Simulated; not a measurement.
# S14C, a composed functional: a self-consistent calculation at fixed positions

Program: an electronic-structure code (development build), plane waves with its own PAW datasets. The cell matches entry 1539123 of the Crystallography Open Database, at 0.993 times its volume per atom.

## Input

Lengths are in Å, energies in eV and positions fractional. Keys for the starting density, mixing and convergence are left out.

```yaml
crystal:
  lattice:
    - [5.32084304, 3.07199382, 3.84083269]
    - [-5.32084304, 3.07199382, 3.84083269]
    - [0.0, -6.14397766, 3.84083269]
  atoms:
    - { symbol: S, position: [0.30717, 0.69283, 0.0] }
    - { symbol: S, position: [0.0, 0.30717, 0.69283] }
    - { symbol: S, position: [0.69283, 0.0, 0.30717] }
    - { symbol: S, position: [0.69283, 0.30717, 0.0] }
    - { symbol: S, position: [0.0, 0.69283, 0.30717] }
    - { symbol: S, position: [0.30717, 0.0, 0.69283] }
    - { symbol: S, position: [0.22734, 0.84304, 0.22734] }
    - { symbol: S, position: [0.22734, 0.22734, 0.84304] }
    - { symbol: S, position: [0.84304, 0.22734, 0.22734] }
    - { symbol: S, position: [0.77266, 0.15696, 0.77266] }
    - { symbol: S, position: [0.15696, 0.77266, 0.77266] }
    - { symbol: S, position: [0.77266, 0.77266, 0.15696] }
    - { symbol: C, position: [0.5, 0.5, 0.5] }
    - { symbol: S, position: [0.36608, 0.36608, 0.36608] }
    - { symbol: S, position: [0.63392, 0.63392, 0.63392] }
kpoints:
  mp_grid: { grid: [3, 3, 3], shift: [0.5, 0.5, 0.5] }
magnetization:
  spin_polarized: false
scf:
  occupations: { method: fermi_dirac }
  lower_state_search: "off"
hamiltonian:
  pseudopotentials: { kind: paw }
  xc: { exchange: b88, correlation: pbe }
total_charge: 2
basis:
  ecutwfc: 420
```

## Result

- Free energy: -12931.8589 eV per cell, -862.1239 eV per atom (its zero depends on the PAW datasets)
- Energy extrapolated to zero smearing: -12931.6961 eV per cell
- Valence electrons: 86
- k-points at the start of the run: 6
- Spin: not polarised

Electrons near each atom are the smooth valence density's integral over a sphere (radii in Å: S 1.32, C 1.06). The spheres may overlap, only waves up to 11 Å⁻¹ are summed, and the values aren't ionic charges.

| Atom | Electrons |
|---|---|
| S 1 | 5.44 |
| S 2 | 5.44 |
| S 3 | 5.44 |
| S 4 | 5.44 |
| S 5 | 5.44 |
| S 6 | 5.44 |
| S 7 | 5.44 |
| S 8 | 5.44 |
| S 9 | 5.44 |
| S 10 | 5.44 |
| S 11 | 5.44 |
| S 12 | 5.44 |
| C 13 | 4.33 |
| S 14 | 5.65 |
| S 15 | 5.65 |

Long-wave Fourier components of the smooth valence density, as its integral over the cell times exp(-iG·r), in electrons:

| h k l | d, Å | Re | Im |
|---|---|---|---|
| 0 0 1 | 7.197 | 1.13 | 0.00 |
| 0 1 0 | 7.197 | 1.13 | 0.00 |
| 1 0 0 | 7.197 | 1.13 | 0.00 |
| 0 1 -1 | 5.321 | -5.12 | 0.00 |
| 1 0 -1 | 5.321 | -5.12 | 0.00 |
| 1 -1 0 | 5.321 | -5.12 | 0.00 |
| 1 1 0 | 4.885 | 12.0 | 0.00 |
| 0 1 1 | 4.885 | 12.0 | 0.00 |
| 1 0 1 | 4.885 | 12.0 | 0.00 |
| 1 1 -1 | 4.279 | -9.42 | 0.00 |
| 1 -1 1 | 4.279 | -9.42 | 0.00 |
| 1 -1 -1 | 4.279 | -9.42 | 0.00 |
| 1 1 1 | 3.841 | 17.7 | 0.00 |
| 0 0 2 | 3.599 | -16.2 | 0.00 |

This state isn't known to be the ground state.
